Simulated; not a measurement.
# Rh2, PBE: a self-consistent calculation at fixed positions

Program: an electronic-structure code (development build), plane waves with its own PAW datasets. The cell is a known structure type with other elements put in, then strained and with its atoms displaced. It was generated, and needn't be a real material.

## Input

Lengths are in Å, energies in eV and positions fractional. Keys for the starting density, mixing and convergence are left out.

```yaml
crystal:
  lattice:
    - [2.701503, 0.005351, 0.016503]
    - [-1.346117, 2.324316, -0.014242]
    - [0.026133, -0.010953, 4.324714]
  atoms:
    - { symbol: Rh, position: [0.361117, 0.688916, 0.282646] }
    - { symbol: Rh, position: [0.652951, 0.354644, 0.730464] }
kpoints:
  mp_grid: { grid: [8, 8, 4], shift: [0.0, 0.0, 0.0] }
magnetization:
  spin_polarized: false
scf:
  occupations: { method: fermi_dirac }
  lower_state_search: "off"
hamiltonian:
  pseudopotentials: { kind: paw }
  xc: pbe
basis:
  ecutwfc: 420
```

## Result

- Free energy: -12805.3454 eV per cell, -6402.6727 eV per atom (its zero depends on the PAW datasets)
- Energy extrapolated to zero smearing: -12805.2904 eV per cell
- Valence electrons: 34
- k-points at the start of the run: 132
- Spin: not polarised

Electrons near each atom are the smooth valence density's integral over a sphere (radii in Å: Rh 1.40). The spheres may overlap, only waves up to 11 Å⁻¹ are summed, and the values aren't ionic charges.

| Atom | Electrons |
|---|---|
| Rh 1 | 16.57 |
| Rh 2 | 16.57 |

Long-wave Fourier components of the smooth valence density, as its integral over the cell times exp(-iG·r), in electrons:

| h k l | d, Å | Re | Im |
|---|---|---|---|
| 0 0 1 | 4.324 | -4.38 | 0.18 |
| 1 0 0 | 2.340 | -10.0 | 0.44 |
| 1 -1 0 | 2.332 | -6.31 | -0.59 |
| 0 1 0 | 2.327 | -8.07 | 1.11 |
| 0 0 2 | 2.162 | -14.0 | 1.16 |
| 1 0 1 | 2.065 | -9.46 | 0.81 |
| 1 -1 1 | 2.064 | 13.5 | 0.70 |
| 0 1 -1 | 2.054 | -10.6 | 1.02 |
| 1 0 -1 | 2.051 | 12.2 | -0.04 |
| 0 1 1 | 2.045 | 12.7 | -2.28 |
| 1 -1 -1 | 2.042 | -11.5 | -1.55 |
| 1 -1 2 | 1.596 | 0.60 | 0.01 |
| 1 0 2 | 1.595 | 7.23 | -0.92 |
| 0 1 -2 | 1.588 | 6.52 | -0.35 |

This state isn't known to be the ground state.
